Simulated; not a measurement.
# Cs4S6, r2SCAN: a self-consistent calculation at fixed positions

Program: an electronic-structure code (development build), plane waves with its own PAW datasets. The cell is a known structure type with other elements put in, at an estimated volume. It was generated, and needn't be a real material.

## Input

Lengths are in Å, energies in eV and positions fractional. Keys for the starting density, mixing and convergence are left out.

```yaml
crystal:
  lattice:
    - [3.843953, 5.213975, 0.0]
    - [3.843953, -5.213975, 0.0]
    - [0.0, 0.0, -7.860407]
  atoms:
    - { symbol: Cs, position: [0.5732, 0.4268, 0.1629] }
    - { symbol: Cs, position: [0.4268, 0.5732, 0.6629] }
    - { symbol: S, position: [0.0663, 0.3873, 0.0] }
    - { symbol: S, position: [0.9337, 0.6127, 0.5] }
    - { symbol: S, position: [0.6127, 0.9337, 0.0] }
    - { symbol: S, position: [0.3873, 0.0663, 0.5] }
    - { symbol: S, position: [0.7941, 0.2059, 0.8423] }
    - { symbol: S, position: [0.2059, 0.7941, 0.3423] }
    - { symbol: Cs, position: [0.1057, 0.8943, 0.8855] }
    - { symbol: Cs, position: [0.8943, 0.1057, 0.3855] }
kpoints:
  mp_grid: { grid: [3, 3, 3], shift: [0.0, 0.0, 0.5] }
magnetization:
  spin_polarized: false
scf:
  occupations: { method: methfessel_paxton, width: 0.0247 }
  lower_state_search: "off"
hamiltonian:
  pseudopotentials: { kind: paw }
  xc: r2scan
basis:
  ecutwfc: 500
```

## Result

- Free energy: -28187.8858 eV per cell, -2818.7886 eV per atom (its zero depends on the PAW datasets)
- Energy extrapolated to zero smearing: -28187.8858 eV per cell
- Valence electrons: 72
- k-points at the start of the run: 8
- Spin: not polarised

Electrons near each atom are the smooth valence density's integral over a sphere (radii in Å: Cs 1.40, S 1.32). The spheres may overlap, only waves up to 11 Å⁻¹ are summed, and the values aren't ionic charges.

| Atom | Electrons |
|---|---|
| Cs 1 | 6.70 |
| Cs 2 | 6.70 |
| S 3 | 5.30 |
| S 4 | 5.30 |
| S 5 | 5.30 |
| S 6 | 5.30 |
| S 7 | 5.30 |
| S 8 | 5.30 |
| Cs 9 | 6.72 |
| Cs 10 | 6.72 |

Long-wave Fourier components of the smooth valence density, as its integral over the cell times exp(-iG·r), in electrons:

| h k l | d, Å | Re | Im |
|---|---|---|---|
| 0 1 0 | 6.188 | 2.92 | 0.00 |
| 1 0 0 | 6.188 | 2.92 | 0.00 |
| 1 -1 0 | 5.214 | -5.63 | 0.00 |
| 0 1 1 | 4.862 | -2.04 | -4.06 |
| 0 1 -1 | 4.862 | 2.04 | -4.06 |
| 1 0 1 | 4.862 | 2.04 | 4.06 |
| 1 0 -1 | 4.862 | -2.04 | 4.06 |
| 1 -1 1 | 4.345 | -3.93 | 5.38 |
| 1 -1 -1 | 4.345 | 3.93 | 5.38 |
| 0 0 2 | 3.930 | 9.21 | 7.67 |
| 1 1 0 | 3.844 | 10.6 | 0.00 |
| 0 1 2 | 3.318 | 3.94 | 12.6 |
| 0 1 -2 | 3.318 | 3.94 | -12.6 |
| 1 0 2 | 3.318 | 3.94 | 12.6 |

This state isn't known to be the ground state.
